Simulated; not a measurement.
# Tl2Ba3Cl2O4, PBEsol: a self-consistent calculation at fixed positions

Program: an electronic-structure code (development build), plane waves with its own PAW datasets. The cell is a crystal's, with a point defect. It was generated, and needn't be a real material.

## Input

Lengths are in Å, energies in eV and positions fractional. Keys for the starting density, mixing and convergence are left out.

```yaml
crystal:
  lattice:
    - [0.065948, 4.264817, 0.022743]
    - [4.338183, 0.065948, 0.034943]
    - [2.10018, 2.099067, -12.071737]
  atoms:
    - { symbol: Tl, position: [0.608931, 0.600681, 0.843999] }
    - { symbol: Tl, position: [0.427521, 0.422457, 0.171245] }
    - { symbol: Ba, position: [0.021588, 0.996878, 0.994549] }
    - { symbol: Ba, position: [0.187839, 0.129488, 0.649327] }
    - { symbol: Ba, position: [0.822766, 0.841916, 0.33327] }
    - { symbol: Cl, position: [0.691788, 0.720463, 0.59443] }
    - { symbol: Cl, position: [0.261977, 0.27193, 0.423485] }
    - { symbol: O, position: [0.486894, 0.463828, 0.016771] }
    - { symbol: O, position: [0.607759, 0.063734, 0.809955] }
    - { symbol: O, position: [0.134636, 0.592794, 0.829138] }
    - { symbol: O, position: [0.901387, 0.426355, 0.172502] }
kpoints:
  mp_grid: { grid: [4, 4, 2], shift: [0.5, 0.5, 0.0] }
magnetization:
  spin_polarized: false
scf:
  occupations: { method: fermi_dirac }
  lower_state_search: "off"
hamiltonian:
  pseudopotentials: { kind: paw }
  xc: pbesol
total_charge: 2
basis:
  ecutwfc: 420
```

## Result

- Free energy: -44569.7021 eV per cell, -4051.7911 eV per atom (its zero depends on the PAW datasets)
- Energy extrapolated to zero smearing: -44569.6668 eV per cell
- Valence electrons: 92
- k-points at the start of the run: 16
- Spin: not polarised

Electrons near each atom are the smooth valence density's integral over a sphere (radii in Å: Tl 1.40, Ba 1.40, Cl 1.28, O 0.95). The spheres may overlap, only waves up to 11 Å⁻¹ are summed, and the values aren't ionic charges.

| Atom | Electrons |
|---|---|
| Tl 1 | 11.53 |
| Tl 2 | 11.71 |
| Ba 3 | 7.27 |
| Ba 4 | 7.35 |
| Ba 5 | 7.28 |
| Cl 6 | 6.21 |
| Cl 7 | 6.19 |
| O 8 | 5.69 |
| O 9 | 5.53 |
| O 10 | 5.53 |
| O 11 | 5.55 |

Long-wave Fourier components of the smooth valence density, as its integral over the cell times exp(-iG·r), in electrons:

| h k l | d, Å | Re | Im |
|---|---|---|---|
| 0 0 1 | 12.099 | 14.0 | 4.82 |
| 0 0 2 | 6.049 | -7.75 | 2.91 |
| 0 1 0 | 4.280 | -14.1 | -1.08 |
| 0 1 1 | 4.256 | -21.4 | 6.78 |
| 1 0 0 | 4.206 | -8.72 | 2.45 |
| 1 0 1 | 4.191 | -7.54 | -1.74 |
| 0 0 3 | 4.033 | -11.5 | 1.13 |
| 0 1 -1 | 3.845 | -3.32 | -6.98 |
| 0 1 2 | 3.794 | -4.83 | 2.80 |
| 1 0 -1 | 3.785 | -4.01 | 5.37 |
| 1 0 2 | 3.753 | -2.16 | -5.04 |
| 0 1 -2 | 3.256 | 12.9 | -4.94 |
| 1 0 -2 | 3.216 | 5.58 | -3.64 |
| 0 1 3 | 3.204 | 12.5 | -0.11 |

This state isn't known to be the ground state.
